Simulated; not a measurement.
# S8Ge2Li2, PBE: a self-consistent calculation at fixed positions

Program: an electronic-structure code (development build), plane waves with its own PAW datasets. The system is an isolated atom, molecule or cluster in a periodic box.

## Input

Lengths are in Å, energies in eV and positions fractional. Keys for the starting density, mixing and convergence are left out.

```yaml
crystal:
  lattice:
    - [17.684256, 0.0, 0.0]
    - [0.0, 17.684256, 0.0]
    - [0.0, 0.0, 17.684256]
  atoms:
    - { symbol: S, position: [0.5, 0.5, 0.5] }
    - { symbol: Ge, position: [0.571900275, 0.428099725, 0.570521482] }
    - { symbol: S, position: [0.643800549, 0.5, 0.641042963] }
    - { symbol: S, position: [0.643800549, 0.356199451, 0.5] }
    - { symbol: Li, position: [0.571900275, 0.610587732, 0.461960087] }
    - { symbol: S, position: [0.5, 0.356199451, 0.641042963] }
    - { symbol: Li, position: [0.389412268, 0.428099725, 0.461960087] }
    - { symbol: S, position: [0.317511994, 0.538687457, 0.423920175] }
    - { symbol: Ge, position: [0.389412268, 0.610587732, 0.353398693] }
    - { symbol: S, position: [0.461312543, 0.682488006, 0.423920175] }
    - { symbol: S, position: [0.461312543, 0.538687457, 0.282877211] }
    - { symbol: S, position: [0.461312543, 0.317511994, 0.423920175] }
kpoints:
  mp_grid: { grid: [1, 1, 1], shift: [0.0, 0.0, 0.0] }
magnetization:
  spin_polarized: false
scf:
  occupations: { method: fermi_dirac, width: 0.0182 }
  lower_state_search: "off"
hamiltonian:
  pseudopotentials: { kind: paw }
  xc: pbe
basis:
  ecutwfc: 420
```

## Result

- Free energy: -16210.5211 eV per cell, -1350.8768 eV per atom (its zero depends on the PAW datasets)
- Energy extrapolated to zero smearing: -16210.4781 eV per cell
- Valence electrons: 82
- k-points at the start of the run: 1
- Spin: not polarised

Electrons near each atom are the smooth valence density's integral over a sphere (radii in Å: S 1.32, Ge 1.40, Li 1.40). The spheres may overlap, only waves up to 11 Å⁻¹ are summed, and the values aren't ionic charges.

| Atom | Electrons |
|---|---|
| S 1 | 5.25 |
| Ge 2 | 13.54 |
| S 3 | 5.10 |
| S 4 | 5.04 |
| Li 5 | 2.48 |
| S 6 | 5.07 |
| Li 7 | 2.68 |
| S 8 | 5.19 |
| Ge 9 | 13.17 |
| S 10 | 5.21 |
| S 11 | 5.09 |
| S 12 | 4.82 |

Long-wave Fourier components of the smooth valence density, as its integral over the cell times exp(-iG·r), in electrons:

| h k l | d, Å | Re | Im |
|---|---|---|---|
| 0 0 1 | 17.684 | -62.3 | -11.1 |
| 0 1 0 | 17.684 | -63.0 | -3.19 |
| 1 0 0 | 17.684 | -66.4 | -3.80 |
| 0 1 1 | 12.505 | 62.2 | 12.6 |
| 0 1 -1 | 12.505 | 32.2 | -1.63 |
| 1 0 1 | 12.505 | 32.0 | 9.22 |
| 1 0 -1 | 12.505 | 68.2 | -8.05 |
| 1 1 0 | 12.505 | 62.1 | 5.80 |
| 1 -1 0 | 12.505 | 38.3 | -1.17 |
| 1 1 1 | 10.210 | -43.6 | -14.2 |
| 1 1 -1 | 10.210 | -48.9 | 4.14 |
| 1 -1 1 | 10.210 | -0.62 | 3.21 |
| 1 -1 -1 | 10.210 | -56.1 | 6.53 |
| 0 0 2 | 8.842 | 22.6 | 9.75 |

This state isn't known to be the ground state.
